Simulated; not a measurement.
# Te2Li3K2Au2Pd, PBE: a self-consistent calculation at fixed positions

Program: an electronic-structure code (development build), plane waves with its own PAW datasets. The cell is a stack of two films. It was generated, and needn't be a real material.

## Input

Lengths are in Å, energies in eV and positions fractional. Keys for the starting density, mixing and convergence are left out.

```yaml
crystal:
  lattice:
    - [4.575689, -0.011504, 0.071212]
    - [-0.017323, 7.071574, -0.028773]
    - [0.124658, -0.033449, 8.46455]
  atoms:
    - { symbol: Te, position: [0.163437, 0.112798, 0.131338] }
    - { symbol: Te, position: [0.65203, 0.701495, 0.461951] }
    - { symbol: Li, position: [0.119805, 0.915725, 0.48991] }
    - { symbol: Li, position: [0.537587, 0.866783, 0.158914] }
    - { symbol: K, position: [0.047294, 0.499887, 0.135853] }
    - { symbol: K, position: [0.554589, 0.219751, 0.500958] }
    - { symbol: Li, position: [0.079812, 0.952171, 0.812683] }
    - { symbol: Au, position: [0.531407, 0.679878, 0.845092] }
    - { symbol: Au, position: [0.489045, 0.163901, 0.860548] }
    - { symbol: Pd, position: [0.05348, 0.428886, 0.82684] }
kpoints:
  mp_grid: { grid: [4, 3, 2], shift: [0.0, 0.5, 0.0] }
magnetization:
  spin_polarized: false
scf:
  occupations: { method: fermi_dirac }
  lower_state_search: "off"
hamiltonian:
  pseudopotentials: { kind: paw }
  xc: pbe
basis:
  ecutwfc: 420
```

## Result

- Free energy: -50923.4546 eV per cell, -5092.3455 eV per atom (its zero depends on the PAW datasets)
- Energy extrapolated to zero smearing: -50923.3915 eV per cell
- Valence electrons: 115
- k-points at the start of the run: 14
- Spin: not polarised

Electrons near each atom are the smooth valence density's integral over a sphere (radii in Å: Te 1.40, Li 1.40, K 1.40, Au 1.40, Pd 1.40). The spheres may overlap, only waves up to 11 Å⁻¹ are summed, and the values aren't ionic charges.

| Atom | Electrons |
|---|---|
| Te 1 | 14.21 |
| Te 2 | 14.13 |
| Li 3 | 2.55 |
| Li 4 | 2.67 |
| K 5 | 7.98 |
| K 6 | 7.85 |
| Li 7 | 2.62 |
| Au 8 | 17.70 |
| Au 9 | 17.78 |
| Pd 10 | 17.07 |

Long-wave Fourier components of the smooth valence density, as its integral over the cell times exp(-iG·r), in electrons:

| h k l | d, Å | Re | Im |
|---|---|---|---|
| 0 0 1 | 8.461 | 22.0 | 23.0 |
| 0 1 0 | 7.071 | -6.74 | -5.51 |
| 0 1 -1 | 5.447 | -2.83 | -2.80 |
| 0 1 1 | 5.405 | 1.54 | -27.4 |
| 1 0 0 | 4.574 | -15.6 | -5.17 |
| 0 0 2 | 4.231 | -1.33 | 27.1 |
| 1 0 1 | 4.076 | 4.96 | -34.7 |
| 1 0 -1 | 3.974 | 10.2 | -4.20 |
| 1 -1 0 | 3.849 | 5.85 | 3.37 |
| 1 1 0 | 3.832 | -29.7 | -18.1 |
| 0 1 -2 | 3.643 | 12.2 | 17.3 |
| 0 1 2 | 3.618 | -0.94 | -6.79 |
| 1 -1 1 | 3.544 | -13.6 | -4.47 |
| 0 2 0 | 3.536 | -10.9 | -25.8 |

This state isn't known to be the ground state.
